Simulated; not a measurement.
# Sr2CrO4, LDA with spin-orbit coupling: a self-consistent calculation at fixed positions

Program: an electronic-structure code (development build), plane waves with its own PAW datasets. The cell is a known structure type with other elements put in, at an estimated volume. It was generated, and needn't be a real material.

## Input

Lengths are in Å, energies in eV and positions fractional. Keys for the starting density, mixing and convergence are left out.

```yaml
crystal:
  lattice:
    - [0.0, 3.85261395, 0.0]
    - [3.85261395, 0.0, 0.0]
    - [1.92630648, 1.92630648, -6.35182761]
  atoms:
    - { symbol: Sr, position: [0.14684, 0.14684, 0.70632] }
    - { symbol: Sr, position: [0.85316, 0.85316, 0.29368] }
    - { symbol: Cr, position: [0.5, 0.5, 0.0], spin: 3, spin_axis: [0.0, 1.0, 0.0] }
    - { symbol: O, position: [0.5, 0.0, 0.0] }
    - { symbol: O, position: [0.0, 0.5, 0.0] }
    - { symbol: O, position: [0.3381, 0.3381, 0.3238] }
    - { symbol: O, position: [0.6619, 0.6619, 0.6762] }
kpoints:
  mp_grid: { grid: [5, 5, 3], shift: [0.5, 0.5, 0.5] }
magnetization:
  noncollinear: true
  spin_orbit: true
scf:
  occupations: { method: fermi_dirac }
hamiltonian:
  pseudopotentials: { kind: paw_fr }
  xc: lda
basis:
  ecutwfc: 420
```

## Result

- Free energy: -12442.1943 eV per cell, -1777.4563 eV per atom (its zero depends on the PAW datasets)
- Energy extrapolated to zero smearing: -12442.1496 eV per cell
- Valence electrons: 58
- k-points at the start of the run: 38
- Spin: spinor wavefunctions
- Total spin moment of the cell: about (0.0, 2.0, 0.0) μB

Electrons near each atom are the smooth valence density's integral over a sphere (radii in Å: Sr 1.40, Cr 1.40, O 0.95). The spheres may overlap, only waves up to 11 Å⁻¹ are summed, and the values aren't ionic charges. The spin moments are the program's own, under a smooth weight round each atom that overlaps its neighbours', so an atom can show some of a neighbour's spin and they needn't add up to the total.

| Atom | Electrons | Spin moment (x, y, z), μB |
|---|---|---|
| Sr 1 | 8.11 | 0.00, 0.00, 0.00 |
| Sr 2 | 8.11 | 0.00, 0.00, 0.00 |
| Cr 3 | 14.28 | 0.00, 1.68, 0.00 |
| O 4 | 5.68 | 0.00, 0.19, 0.00 |
| O 5 | 5.68 | 0.00, 0.19, 0.00 |
| O 6 | 5.58 | 0.00, 0.09, 0.00 |
| O 7 | 5.58 | 0.00, 0.09, 0.00 |

Long-wave Fourier components of the smooth valence density, as its integral over the cell times exp(-iG·r), in electrons:

| h k l | d, Å | Re | Im |
|---|---|---|---|
| 0 0 1 | 6.352 | 14.3 | 0.00 |
| 0 1 0 | 3.687 | -8.67 | 0.00 |
| 0 1 1 | 3.687 | -8.67 | 0.00 |
| 1 0 0 | 3.687 | -8.67 | 0.00 |
| 1 0 1 | 3.687 | -8.67 | 0.00 |
| 0 0 2 | 3.176 | 4.61 | 0.00 |
| 0 1 2 | 2.850 | -8.30 | 0.00 |
| 0 1 -1 | 2.850 | -8.30 | 0.00 |
| 1 0 2 | 2.850 | -8.30 | 0.00 |
| 1 0 -1 | 2.850 | -8.30 | 0.00 |
| 1 1 1 | 2.724 | 16.9 | 0.00 |
| 1 -1 0 | 2.724 | 16.9 | 0.00 |
| 1 1 0 | 2.504 | -5.21 | 0.00 |
| 1 1 2 | 2.504 | -5.21 | 0.00 |

This state isn't known to be the ground state.
